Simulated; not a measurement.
# CsHgF3, a composed functional: a self-consistent calculation at fixed positions

Program: an electronic-structure code (development build), plane waves with its own PAW datasets. The cell is a slab in vacuum. It was generated, and needn't be a real material.

## Input

Lengths are in Å, energies in eV and positions fractional. Keys for the starting density, mixing and convergence are left out.

```yaml
crystal:
  lattice:
    - [4.508719, 0.0, 0.0]
    - [0.005203, 4.490705, 0.0]
    - [0.0, 0.0, 19.33087558]
  atoms:
    - { symbol: Cs, position: [0.954727, 0.010669, 0.43971107] }
    - { symbol: Hg, position: [0.500563, 0.483225, 0.55707578] }
    - { symbol: F, position: [0.036885, 0.545913, 0.55769459] }
    - { symbol: F, position: [0.523802, 0.003906, 0.56028893] }
    - { symbol: F, position: [0.515572, 0.502371, 0.44280438] }
kpoints:
  mp_grid: { grid: [4, 4, 1], shift: [0.0, 0.0, 0.0] }
magnetization:
  spin_polarized: false
scf:
  occupations: { method: fermi_dirac }
  lower_state_search: "off"
hamiltonian:
  pseudopotentials: { kind: paw }
  xc:
    exchange: { pbe: { weight: 1.0, kappa: 1.002, mu: 0.2252 } }
    correlation: pbe
efield:
  axis: 3
  dipole_correction: true
basis:
  ecutwfc: 420
```

## Result

- Free energy: -21938.7956 eV per cell, -4387.7591 eV per atom (its zero depends on the PAW datasets)
- Energy extrapolated to zero smearing: -21938.7954 eV per cell
- Valence electrons: 50
- k-points at the start of the run: 10
- Spin: not polarised

Electrons near each atom are the smooth valence density's integral over a sphere (radii in Å: Cs 1.40, Hg 1.40, F 0.96). The spheres may overlap, only waves up to 11 Å⁻¹ are summed, and the values aren't ionic charges.

| Atom | Electrons |
|---|---|
| Cs 1 | 6.69 |
| Hg 2 | 18.45 |
| F 3 | 6.67 |
| F 4 | 6.66 |
| F 5 | 6.67 |

Long-wave Fourier components of the smooth valence density, as its integral over the cell times exp(-iG·r), in electrons:

| h k l | d, Å | Re | Im |
|---|---|---|---|
| 0 0 1 | 19.331 | -46.1 | 6.36 |
| 0 0 2 | 9.665 | 35.4 | -11.8 |
| 0 0 3 | 6.444 | -20.5 | 15.4 |
| 0 0 4 | 4.833 | 4.45 | -16.8 |
| 1 0 0 | 4.509 | -17.2 | 1.66 |
| 0 1 0 | 4.491 | -16.6 | -0.24 |
| 1 0 1 | 4.391 | 16.9 | -6.65 |
| 1 0 -1 | 4.391 | 15.1 | 3.64 |
| 0 1 1 | 4.374 | 15.4 | -4.62 |
| 0 1 -1 | 4.374 | 15.6 | 5.05 |
| 1 0 2 | 4.086 | -14.3 | 10.2 |
| 1 0 -2 | 4.086 | -11.1 | -8.03 |
| 0 1 2 | 4.073 | -12.3 | 8.47 |
| 0 1 -2 | 4.073 | -12.7 | -8.76 |

This state isn't known to be the ground state.
